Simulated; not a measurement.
# H2O2CoP2, r2SCAN +U: a self-consistent calculation at fixed positions

Program: an electronic-structure code (development build), plane waves with its own PAW datasets. The cell is a known structure type with other elements put in, at an estimated volume. It was generated, and needn't be a real material.

## Input

Lengths are in Å, energies in eV and positions fractional. Keys for the starting density, mixing and convergence are left out.

```yaml
crystal:
  lattice:
    - [2.95256038, 0.0, 0.0]
    - [-1.47627969, 2.55699676, 0.0]
    - [0.0, 0.0, 31.38419435]
  atoms:
    - { symbol: H, position: [0.66667, 0.33333, 0.38533] }
    - { symbol: O, position: [0.66667, 0.33333, 0.41826] }
    - { symbol: Co, position: [0.0, 0.0, 0.45852] }
    - { symbol: O, position: [0.33333, 0.66667, 0.49822] }
    - { symbol: H, position: [0.33333, 0.66667, 0.53125] }
    - { symbol: P, position: [0.33333, 0.66667, 0.61751] }
    - { symbol: P, position: [0.66667, 0.33333, 0.6175] }
kpoints:
  mp_grid: { grid: [7, 7, 1], shift: [0.0, 0.0, 0.5] }
magnetization:
  spin_polarized: true
scf:
  occupations: { method: fermi_dirac }
hamiltonian:
  pseudopotentials: { kind: paw }
  xc: r2scan
  hubbard: { projectors: atomic, sites: [{ species: Co, l: d, u_eff: 1.38 }] }
basis:
  ecutwfc: 500
```

## Result

- Free energy: -7807.8824 eV per cell, -1115.4118 eV per atom (its zero depends on the PAW datasets)
- Energy extrapolated to zero smearing: -7807.8660 eV per cell
- Valence electrons: 41
- k-points at the start of the run: 25 (the crystal's symmetry wasn't imposed)
- Spin: collinear
- Total spin moment of the cell: about 3.0 μB

Electrons near each atom are the smooth valence density's integral over a sphere (radii in Å: H 0.66, O 0.95, Co 1.39, P 1.39). The spheres may overlap, only waves up to 11 Å⁻¹ are summed, and the values aren't ionic charges. The spin moments are the program's own, from other spheres that don't overlap.

| Atom | Electrons | Spin moment, μB |
|---|---|---|
| H 1 | 0.90 | 0.00 |
| O 2 | 5.82 | 0.06 |
| Co 3 | 16.36 | 2.62 |
| O 4 | 5.82 | 0.06 |
| H 5 | 0.89 | 0.00 |
| P 6 | 7.11 | 0.00 |
| P 7 | 7.10 | 0.00 |

Eigenvalues of the Hubbard occupation matrices (spin up; spin down):

- Co 3 3d: 0.99 1.00 1.00 1.00 1.00; 0.08 0.19 0.19 0.97 0.99

Long-wave Fourier components of the smooth valence density, as its integral over the cell times exp(-iG·r), in electrons:

| h k l | d, Å | Re | Im |
|---|---|---|---|
| 0 0 1 | 31.384 | -36.6 | -1.17 |
| 0 0 2 | 15.692 | 25.5 | 4.58 |
| 0 0 3 | 10.461 | -12.5 | -10.6 |
| 0 0 4 | 7.846 | 2.50 | 17.3 |
| 0 0 5 | 6.277 | 2.07 | -21.6 |
| 0 0 6 | 5.231 | -1.93 | 21.2 |
| 0 0 7 | 4.484 | -0.12 | -16.3 |
| 0 0 8 | 3.923 | 1.29 | 9.20 |
| 0 0 9 | 3.487 | -0.33 | -2.72 |
| 0 0 10 | 3.138 | -2.18 | -1.07 |
| 0 0 11 | 2.853 | 4.78 | 1.97 |
| 0 0 12 | 2.615 | -6.22 | -1.22 |
| 0 1 0 | 2.557 | 5.74 | 0.00 |
| 1 0 0 | 2.557 | 5.73 | 0.00 |

This state isn't known to be the ground state.
